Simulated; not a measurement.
# P2Nb2, a composed functional: a self-consistent calculation at fixed positions

Program: an electronic-structure code (development build), plane waves with its own PAW datasets. The cell is a known structure type with other elements put in, then strained and with its atoms displaced. It was generated, and needn't be a real material.

## Input

Lengths are in Å, energies in eV and positions fractional. Keys for the starting density, mixing and convergence are left out.

```yaml
crystal:
  lattice:
    - [0.009894, 3.380724, 0.010555]
    - [3.32728, 0.009894, 0.022992]
    - [1.629687, 1.677451, -5.722439]
  atoms:
    - { symbol: P, position: [0.436448, 0.443255, 0.116834] }
    - { symbol: P, position: [0.223587, 0.662031, 0.679352] }
    - { symbol: Nb, position: [0.993984, 0.993528, 0.968419] }
    - { symbol: Nb, position: [0.725951, 0.220148, 0.497928] }
kpoints:
  mp_grid: { grid: [6, 6, 3], shift: [0.0, 0.5, 0.5] }
magnetization:
  spin_polarized: false
scf:
  occupations: { method: gaussian, width: 0.0137 }
  lower_state_search: "off"
hamiltonian:
  pseudopotentials: { kind: paw }
  xc: { exchange: { b88: 0.5, pbe: 0.5 }, correlation: pbesol }
basis:
  ecutwfc: 420
```

## Result

- Free energy: -10656.8981 eV per cell, -2664.2245 eV per atom (its zero depends on the PAW datasets)
- Energy extrapolated to zero smearing: -10656.8979 eV per cell
- Valence electrons: 36
- k-points at the start of the run: 54
- Spin: not polarised

Electrons near each atom are the smooth valence density's integral over a sphere (radii in Å: P 1.39, Nb 1.40). The spheres may overlap, only waves up to 11 Å⁻¹ are summed, and the values aren't ionic charges.

| Atom | Electrons |
|---|---|
| P 1 | 4.91 |
| P 2 | 5.25 |
| Nb 3 | 11.76 |
| Nb 4 | 11.41 |

Long-wave Fourier components of the smooth valence density, as its integral over the cell times exp(-iG·r), in electrons:

| h k l | d, Å | Re | Im |
|---|---|---|---|
| 0 0 1 | 5.739 | 0.99 | 2.86 |
| 1 0 0 | 3.248 | 4.61 | 4.65 |
| 1 0 1 | 3.237 | 8.13 | -3.64 |
| 0 1 0 | 3.207 | 5.72 | -5.72 |
| 0 1 1 | 3.184 | 2.65 | 7.83 |
| 0 0 2 | 2.869 | 11.5 | -0.20 |
| 1 0 -1 | 2.541 | 4.63 | -7.04 |
| 0 1 -1 | 2.528 | 5.03 | 3.55 |
| 1 0 2 | 2.526 | 2.47 | 9.30 |
| 0 1 2 | 2.494 | 6.54 | -2.11 |
| 1 1 1 | 2.378 | 0.21 | 0.03 |
| 1 -1 0 | 2.364 | 0.07 | 0.47 |
| 1 1 0 | 2.208 | 9.50 | 2.66 |
| 1 -1 1 | 2.190 | 9.13 | -0.29 |

This state isn't known to be the ground state.
